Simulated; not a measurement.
# Ba2NaAlF6, r2SCAN: a self-consistent calculation at fixed positions

Program: an electronic-structure code (development build), plane waves with its own PAW datasets. The cell is a known structure type with other elements put in, at an estimated volume. It was generated, and needn't be a real material.

## Input

Lengths are in Å, energies in eV and positions fractional. Keys for the starting density, mixing and convergence are left out.

```yaml
crystal:
  lattice:
    - [0.0, 4.127032, 4.127032]
    - [4.127032, 0.0, 4.127032]
    - [4.127032, 4.127032, 0.0]
  atoms:
    - { symbol: Ba, position: [0.25, 0.25, 0.25] }
    - { symbol: Ba, position: [0.75, 0.75, 0.75] }
    - { symbol: Na, position: [0.5, 0.5, 0.5] }
    - { symbol: Al, position: [0.0, 0.0, 0.0] }
    - { symbol: F, position: [0.7775, 0.2225, 0.2225] }
    - { symbol: F, position: [0.2225, 0.7775, 0.2225] }
    - { symbol: F, position: [0.2225, 0.7775, 0.7775] }
    - { symbol: F, position: [0.7775, 0.2225, 0.7775] }
    - { symbol: F, position: [0.2225, 0.2225, 0.7775] }
    - { symbol: F, position: [0.7775, 0.7775, 0.2225] }
kpoints:
  mp_grid: { grid: [4, 4, 4], shift: [0.0, 0.0, 0.0] }
magnetization:
  spin_polarized: false
scf:
  occupations: { method: fermi_dirac }
  lower_state_search: "off"
hamiltonian:
  pseudopotentials: { kind: paw }
  xc: r2scan
basis:
  ecutwfc: 500
```

## Result

- Free energy: -18830.1898 eV per cell, -1883.0190 eV per atom (its zero depends on the PAW datasets)
- Energy extrapolated to zero smearing: -18830.1308 eV per cell
- Valence electrons: 74
- k-points at the start of the run: 8
- Spin: not polarised

Electrons near each atom are the smooth valence density's integral over a sphere (radii in Å: Ba 1.40, Na 1.40, Al 1.40, F 0.96). The spheres may overlap, only waves up to 11 Å⁻¹ are summed, and the values aren't ionic charges.

| Atom | Electrons |
|---|---|
| Ba 1 | 7.47 |
| Ba 2 | 7.47 |
| Na 3 | 8.47 |
| Al 4 | 4.30 |
| F 5 | 6.79 |
| F 6 | 6.79 |
| F 7 | 6.79 |
| F 8 | 6.79 |
| F 9 | 6.79 |
| F 10 | 6.79 |

Long-wave Fourier components of the smooth valence density, as its integral over the cell times exp(-iG·r), in electrons:

| h k l | d, Å | Re | Im |
|---|---|---|---|
| 0 0 1 | 4.766 | 0.27 | 0.00 |
| 0 1 0 | 4.766 | 0.27 | 0.00 |
| 1 0 0 | 4.766 | 0.27 | 0.00 |
| 1 1 1 | 4.766 | 0.27 | 0.00 |
| 0 1 1 | 4.127 | 10.6 | 0.00 |
| 1 0 1 | 4.127 | 10.6 | 0.00 |
| 1 1 0 | 4.127 | 10.6 | 0.00 |
| 0 1 -1 | 2.918 | 3.79 | 0.00 |
| 1 0 -1 | 2.918 | 3.79 | 0.00 |
| 1 1 2 | 2.918 | 3.79 | 0.00 |
| 1 2 1 | 2.918 | 3.79 | 0.00 |
| 1 -1 0 | 2.918 | 3.79 | 0.00 |
| 2 1 1 | 2.918 | 3.79 | 0.00 |
| 1 1 -1 | 2.489 | -7.51 | 0.00 |

This state isn't known to be the ground state.
